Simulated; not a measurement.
# Cu2H2Sc3Ag3, r2SCAN: a self-consistent calculation at fixed positions

Program: an electronic-structure code (development build), plane waves with its own PAW datasets. The cell is a stack of two films. It was generated, and needn't be a real material.

## Input

Lengths are in Å, energies in eV and positions fractional. Keys for the starting density, mixing and convergence are left out.

```yaml
crystal:
  lattice:
    - [3.909535, 0.024084, -0.060962]
    - [-0.01892, -3.130379, -0.017444]
    - [-0.197674, 0.072004, 13.024188]
  atoms:
    - { symbol: Cu, position: [0.092672, 0.46553, 0.076793] }
    - { symbol: Cu, position: [0.569138, 0.925516, 0.137248] }
    - { symbol: H, position: [0.453744, 0.478406, 0.059243] }
    - { symbol: H, position: [0.994893, 0.963609, 0.134083] }
    - { symbol: Sc, position: [0.784479, 0.404601, 0.417759] }
    - { symbol: Sc, position: [0.80461, 0.42832, 0.652618] }
    - { symbol: Sc, position: [0.818073, 0.444863, 0.889542] }
    - { symbol: Ag, position: [0.308068, 0.947034, 0.282431] }
    - { symbol: Ag, position: [0.319324, 0.928899, 0.53406] }
    - { symbol: Ag, position: [0.301662, 0.959767, 0.771679] }
kpoints:
  mp_grid: { grid: [5, 6, 2], shift: [0.5, 0.0, 0.0] }
magnetization:
  spin_polarized: false
scf:
  occupations: { method: fermi_dirac }
  lower_state_search: "off"
hamiltonian:
  pseudopotentials: { kind: paw }
  xc: r2scan
basis:
  ecutwfc: 500
```

## Result

- Free energy: -42526.2637 eV per cell, -4252.6264 eV per atom (its zero depends on the PAW datasets)
- Energy extrapolated to zero smearing: -42526.1583 eV per cell
- Valence electrons: 130
- k-points at the start of the run: 32
- Spin: not polarised

Electrons near each atom are the smooth valence density's integral over a sphere (radii in Å: Cu 1.40, H 0.66, Sc 1.40, Ag 1.40). The spheres may overlap, only waves up to 11 Å⁻¹ are summed, and the values aren't ionic charges.

| Atom | Electrons |
|---|---|
| Cu 1 | 18.90 |
| Cu 2 | 18.93 |
| H 3 | 0.75 |
| H 4 | 0.69 |
| Sc 5 | 9.42 |
| Sc 6 | 9.52 |
| Sc 7 | 9.44 |
| Ag 8 | 18.25 |
| Ag 9 | 18.25 |
| Ag 10 | 18.24 |

Long-wave Fourier components of the smooth valence density, as its integral over the cell times exp(-iG·r), in electrons:

| h k l | d, Å | Re | Im |
|---|---|---|---|
| 0 0 1 | 13.019 | 3.76 | -9.59 |
| 0 0 2 | 6.509 | -5.47 | -20.9 |
| 0 0 3 | 4.340 | -18.4 | -17.6 |
| 1 0 0 | 3.908 | -10.1 | -22.0 |
| 1 0 -1 | 3.775 | 10.5 | -2.04 |
| 1 0 1 | 3.712 | 5.79 | 11.9 |
| 1 0 -2 | 3.397 | 15.8 | 5.10 |
| 1 0 2 | 3.306 | 9.69 | 13.2 |
| 0 0 4 | 3.255 | -5.43 | -24.4 |
| 0 1 0 | 3.130 | 18.3 | 8.12 |
| 0 1 -1 | 3.051 | -18.5 | 5.32 |
| 0 1 1 | 3.035 | -7.86 | -7.76 |
| 1 0 -3 | 2.950 | 15.6 | 9.93 |
| 1 0 3 | 2.860 | 15.7 | -3.30 |

This state isn't known to be the ground state.
